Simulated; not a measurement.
# N4Sb2Th4, r2SCAN: a self-consistent calculation at fixed positions

Program: an electronic-structure code (development build), plane waves with its own PAW datasets. The cell is disordered. It was generated, and needn't be a real material.

## Input

Lengths are in Å, energies in eV and positions fractional. Keys for the starting density, mixing and convergence are left out.

```yaml
crystal:
  lattice:
    - [6.185843, 0.782811, 1.380447]
    - [0.076312, 5.558031, 0.962076]
    - [0.588897, -1.985391, 6.990611]
  atoms:
    - { symbol: "N", position: [0.978504, 0.531255, 0.044467] }
    - { symbol: "N", position: [0.406636, 0.133796, 0.285137] }
    - { symbol: "N", position: [0.65148, 0.007256, 0.668941] }
    - { symbol: "N", position: [0.635466, 0.746617, 0.072647] }
    - { symbol: Sb, position: [0.279411, 0.40233, 0.799903] }
    - { symbol: Sb, position: [0.103736, 0.729379, 0.604072] }
    - { symbol: Th, position: [0.301369, 0.922085, 0.928305] }
    - { symbol: Th, position: [0.705281, 0.493905, 0.558395] }
    - { symbol: Th, position: [0.702258, 0.25591, 0.982417] }
    - { symbol: Th, position: [0.871031, 0.920665, 0.303866] }
kpoints:
  mp_grid: { grid: [3, 4, 3], shift: [0.5, 0.0, 0.0] }
magnetization:
  spin_polarized: false
scf:
  occupations: { method: fermi_dirac }
  lower_state_search: "off"
hamiltonian:
  pseudopotentials: { kind: paw }
  xc: r2scan
basis:
  ecutwfc: 500
```

## Result

- Free energy: -67511.0076 eV per cell, -6751.1008 eV per atom (its zero depends on the PAW datasets)
- Energy extrapolated to zero smearing: -67510.8761 eV per cell
- Valence electrons: 98
- k-points at the start of the run: 19
- Spin: not polarised

Electrons near each atom are the smooth valence density's integral over a sphere (radii in Å: N 1.02, Sb 1.40, Th 1.40). The spheres may overlap, only waves up to 11 Å⁻¹ are summed, and the values aren't ionic charges.

| Atom | Electrons |
|---|---|
| N 1 | 4.58 |
| N 2 | 4.34 |
| N 3 | 4.62 |
| N 4 | 4.46 |
| Sb 5 | 13.41 |
| Sb 6 | 13.24 |
| Th 7 | 8.58 |
| Th 8 | 8.55 |
| Th 9 | 8.45 |
| Th 10 | 8.55 |

Long-wave Fourier components of the smooth valence density, as its integral over the cell times exp(-iG·r), in electrons:

| h k l | d, Å | Re | Im |
|---|---|---|---|
| 0 0 1 | 6.971 | 4.83 | 16.6 |
| 1 0 0 | 6.049 | 1.03 | -0.51 |
| 0 1 0 | 5.492 | -2.77 | 6.37 |
| 1 0 1 | 5.357 | 8.17 | -5.74 |
| 0 1 -1 | 4.678 | 0.25 | 2.77 |
| 1 1 0 | 4.556 | -1.36 | 17.8 |
| 1 0 -1 | 4.050 | -22.0 | -1.07 |
| 0 1 1 | 4.024 | 0.89 | -21.7 |
| 1 1 1 | 3.961 | -14.2 | -5.17 |
| 1 -1 1 | 3.720 | -5.59 | 1.91 |
| 1 -1 0 | 3.706 | -6.07 | -8.84 |
| 1 1 -1 | 3.682 | 2.70 | -12.3 |
| 0 0 2 | 3.486 | 2.16 | -5.67 |
| 1 0 2 | 3.460 | 12.9 | 4.38 |

This state isn't known to be the ground state.
